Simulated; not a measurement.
# Cs2YCl6NaBr, PBE: a self-consistent calculation at fixed positions

Program: an electronic-structure code (development build), plane waves with its own PAW datasets. The cell is a crystal's, with a point defect. It was generated, and needn't be a real material.

## Input

Lengths are in Å, energies in eV and positions fractional. Keys for the starting density, mixing and convergence are left out.

```yaml
crystal:
  lattice:
    - [-0.060223, 5.516448, 5.668219]
    - [5.548493, -0.083347, 5.691344]
    - [5.479348, 5.470428, -0.014203]
  atoms:
    - { symbol: Cs, position: [0.246283, 0.245617, 0.24487] }
    - { symbol: Cs, position: [0.771258, 0.730886, 0.748327] }
    - { symbol: "Y", position: [0.031422, 0.966201, 0.009733] }
    - { symbol: Cl, position: [0.745904, 0.273892, 0.252435] }
    - { symbol: Cl, position: [0.226202, 0.754377, 0.251896] }
    - { symbol: Cl, position: [0.252961, 0.752294, 0.75522] }
    - { symbol: Cl, position: [0.761244, 0.216109, 0.767201] }
    - { symbol: Cl, position: [0.24376, 0.255444, 0.723058] }
    - { symbol: Cl, position: [0.754869, 0.753769, 0.224314] }
    - { symbol: Na, position: [0.462994, 0.496135, 0.520418] }
    - { symbol: Br, position: [0.532349, 0.833279, 0.460502] }
kpoints:
  mp_grid: { grid: [3, 3, 3], shift: [0.0, 0.5, 0.5] }
magnetization:
  spin_polarized: false
scf:
  occupations: { method: fermi_dirac }
  lower_state_search: "off"
hamiltonian:
  pseudopotentials: { kind: paw }
  xc: pbe
basis:
  ecutwfc: 420
```

## Result

- Free energy: -25951.3497 eV per cell, -2359.2136 eV per atom (its zero depends on the PAW datasets)
- Energy extrapolated to zero smearing: -25951.3079 eV per cell
- Valence electrons: 87
- k-points at the start of the run: 14
- Spin: not polarised

Electrons near each atom are the smooth valence density's integral over a sphere (radii in Å: Cs 1.40, Y 1.40, Cl 1.28, Na 1.40, Br 1.40). The spheres may overlap, only waves up to 11 Å⁻¹ are summed, and the values aren't ionic charges.

| Atom | Electrons |
|---|---|
| Cs 1 | 6.69 |
| Cs 2 | 6.69 |
| Y 3 | 8.84 |
| Cl 4 | 6.19 |
| Cl 5 | 6.29 |
| Cl 6 | 6.33 |
| Cl 7 | 6.20 |
| Cl 8 | 6.21 |
| Cl 9 | 6.61 |
| Na 10 | 8.29 |
| Br 11 | 6.78 |

Long-wave Fourier components of the smooth valence density, as its integral over the cell times exp(-iG·r), in electrons:

| h k l | d, Å | Re | Im |
|---|---|---|---|
| 0 1 0 | 6.520 | 3.35 | 6.48 |
| 1 0 0 | 6.485 | -2.24 | -2.39 |
| 0 0 1 | 6.411 | -3.98 | -0.79 |
| 1 1 1 | 6.390 | 3.23 | 3.65 |
| 1 1 0 | 5.687 | 11.6 | -1.16 |
| 0 1 1 | 5.543 | 13.6 | -2.60 |
| 1 0 1 | 5.534 | 20.4 | 1.33 |
| 0 1 -1 | 3.979 | 10.8 | 0.36 |
| 1 2 1 | 3.972 | 11.3 | 9.13 |
| 1 0 -1 | 3.966 | 17.2 | 1.35 |
| 1 -1 0 | 3.963 | 11.6 | 1.47 |
| 2 1 1 | 3.953 | 10.6 | -5.76 |
| 1 1 2 | 3.871 | 11.9 | -0.13 |
| 1 2 0 | 3.428 | 0.21 | -3.34 |

This state isn't known to be the ground state.
